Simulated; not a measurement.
# EuF2, r2SCAN +U: a self-consistent calculation at fixed positions

Program: an electronic-structure code (development build), plane waves with its own PAW datasets. The cell is a known structure type with other elements put in, at an estimated volume. It was generated, and needn't be a real material.

## Input

Lengths are in Å, energies in eV and positions fractional. Keys for the starting density, mixing and convergence are left out.

```yaml
crystal:
  lattice:
    - [0.0, 2.94800293, 2.94800293]
    - [2.94800293, 0.0, 2.94800293]
    - [2.94800293, 2.94800293, 0.0]
  atoms:
    - { symbol: Eu, position: [0.0, 0.0, 0.0], spin: 7.0 }
    - { symbol: F, position: [0.25, 0.25, 0.25] }
    - { symbol: F, position: [0.75, 0.75, 0.75] }
kpoints:
  mp_grid: { grid: [5, 5, 5], shift: [0.0, 0.0, 0.0] }
magnetization:
  spin_polarized: true
scf:
  occupations: { method: fermi_dirac }
hamiltonian:
  pseudopotentials: { kind: paw }
  xc: r2scan
  hubbard:
    projectors: all-electron-ortho-atomic
    sites: [{ species: Eu, l: f, u_eff: 3.47 }]
basis:
  ecutwfc: 500
```

## Result

- Free energy: -10406.1145 eV per cell, -3468.7048 eV per atom (its zero depends on the PAW datasets)
- Energy extrapolated to zero smearing: -10406.1145 eV per cell
- Valence electrons: 31
- k-points at the start of the run: 10
- Spin: collinear
- Total spin moment of the cell: about 7.0 μB

Electrons near each atom are the smooth valence density's integral over a sphere (radii in Å: Eu 1.40, F 0.96). The spheres may overlap, only waves up to 11 Å⁻¹ are summed, and the values aren't ionic charges. The spin moments are the program's own, from other spheres that don't overlap.

| Atom | Electrons | Spin moment, μB |
|---|---|---|
| Eu 1 | 14.83 | 6.83 |
| F 2 | 6.74 | -0.01 |
| F 3 | 6.74 | -0.01 |

Eigenvalues of the Hubbard occupation matrices (spin up; spin down):

- Eu 1 4f: 1.00 1.00 1.00 1.00 1.00 1.00 1.00; 0.00 0.00 0.00 0.00 0.00 0.00 0.01

Long-wave Fourier components of the smooth valence density, as its integral over the cell times exp(-iG·r), in electrons:

| h k l | d, Å | Re | Im |
|---|---|---|---|
| 0 0 1 | 3.404 | 10.9 | 0.00 |
| 0 1 0 | 3.404 | 10.9 | 0.00 |
| 1 0 0 | 3.404 | 10.9 | 0.00 |
| 1 1 1 | 3.404 | 10.9 | 0.00 |
| 0 1 1 | 2.948 | -1.31 | 0.00 |
| 1 0 1 | 2.948 | -1.31 | 0.00 |
| 1 1 0 | 2.948 | -1.31 | 0.00 |
| 0 1 -1 | 2.085 | 14.9 | 0.00 |
| 1 0 -1 | 2.085 | 14.9 | 0.00 |
| 1 1 2 | 2.085 | 14.9 | 0.00 |
| 1 2 1 | 2.085 | 14.9 | 0.00 |
| 1 -1 0 | 2.085 | 14.9 | 0.00 |
| 2 1 1 | 2.085 | 14.9 | 0.00 |
| 0 1 2 | 1.778 | 4.95 | 0.00 |

This state isn't known to be the ground state.
